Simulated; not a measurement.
# Sn2CaPd2, r2SCAN with spin-orbit coupling: a self-consistent calculation at fixed positions

Program: an electronic-structure code (development build), plane waves with its own PAW datasets. The cell is a known structure type with other elements put in, at an estimated volume. It was generated, and needn't be a real material.

## Input

Lengths are in Å, energies in eV and positions fractional. Keys for the starting density, mixing and convergence are left out.

```yaml
crystal:
  lattice:
    - [4.349456, 0.0, 0.0]
    - [-2.174728, 3.766742, 0.0]
    - [0.0, 0.0, 7.32573]
  atoms:
    - { symbol: Sn, position: [0.3333, 0.6667, 0.2583] }
    - { symbol: Sn, position: [0.6667, 0.3333, 0.7417] }
    - { symbol: Ca, position: [0.0, 0.0, 0.0] }
    - { symbol: Pd, position: [0.3333, 0.6667, 0.6303] }
    - { symbol: Pd, position: [0.6667, 0.3333, 0.3697] }
kpoints:
  mp_grid: { grid: [5, 5, 3], shift: [0.0, 0.0, 0.0] }
magnetization:
  noncollinear: true
  spin_orbit: true
scf:
  occupations: { method: fermi_dirac, width: 0.0413 }
hamiltonian:
  pseudopotentials: { kind: paw_fr }
  xc: r2scan
basis:
  ecutwfc: 500
```

## Result

- Free energy: -27837.1090 eV per cell, -5567.4218 eV per atom (its zero depends on the PAW datasets)
- Energy extrapolated to zero smearing: -27837.0951 eV per cell
- Valence electrons: 74
- k-points at the start of the run: 24
- Spin: spinor wavefunctions, with every site's spin moment under 0.01 μB

Electrons near each atom are the smooth valence density's integral over a sphere (radii in Å: Sn 1.40, Ca 1.40, Pd 1.40). The spheres may overlap, only waves up to 11 Å⁻¹ are summed, and the values aren't ionic charges.

| Atom | Electrons |
|---|---|
| Sn 1 | 12.41 |
| Sn 2 | 12.41 |
| Ca 3 | 8.43 |
| Pd 4 | 17.32 |
| Pd 5 | 17.32 |

Long-wave Fourier components of the smooth valence density, as its integral over the cell times exp(-iG·r), in electrons:

| h k l | d, Å | Re | Im |
|---|---|---|---|
| 0 0 1 | 7.326 | -15.3 | 0.00 |
| 0 1 0 | 3.767 | -16.6 | 0.00 |
| 1 0 0 | 3.767 | -16.6 | 0.00 |
| 1 -1 0 | 3.767 | -16.7 | 0.00 |
| 0 0 2 | 3.663 | -14.2 | 0.00 |
| 0 1 1 | 3.350 | 14.4 | 0.00 |
| 0 1 -1 | 3.350 | 15.7 | 0.00 |
| 1 0 1 | 3.350 | 15.7 | 0.00 |
| 1 0 -1 | 3.350 | 14.4 | 0.00 |
| 1 -1 1 | 3.350 | 14.4 | 0.00 |
| 1 -1 -1 | 3.350 | 15.7 | 0.00 |
| 0 1 2 | 2.626 | 29.4 | 0.00 |
| 0 1 -2 | 2.626 | -3.77 | 0.00 |
| 1 0 2 | 2.626 | -3.77 | 0.00 |

This state isn't known to be the ground state.
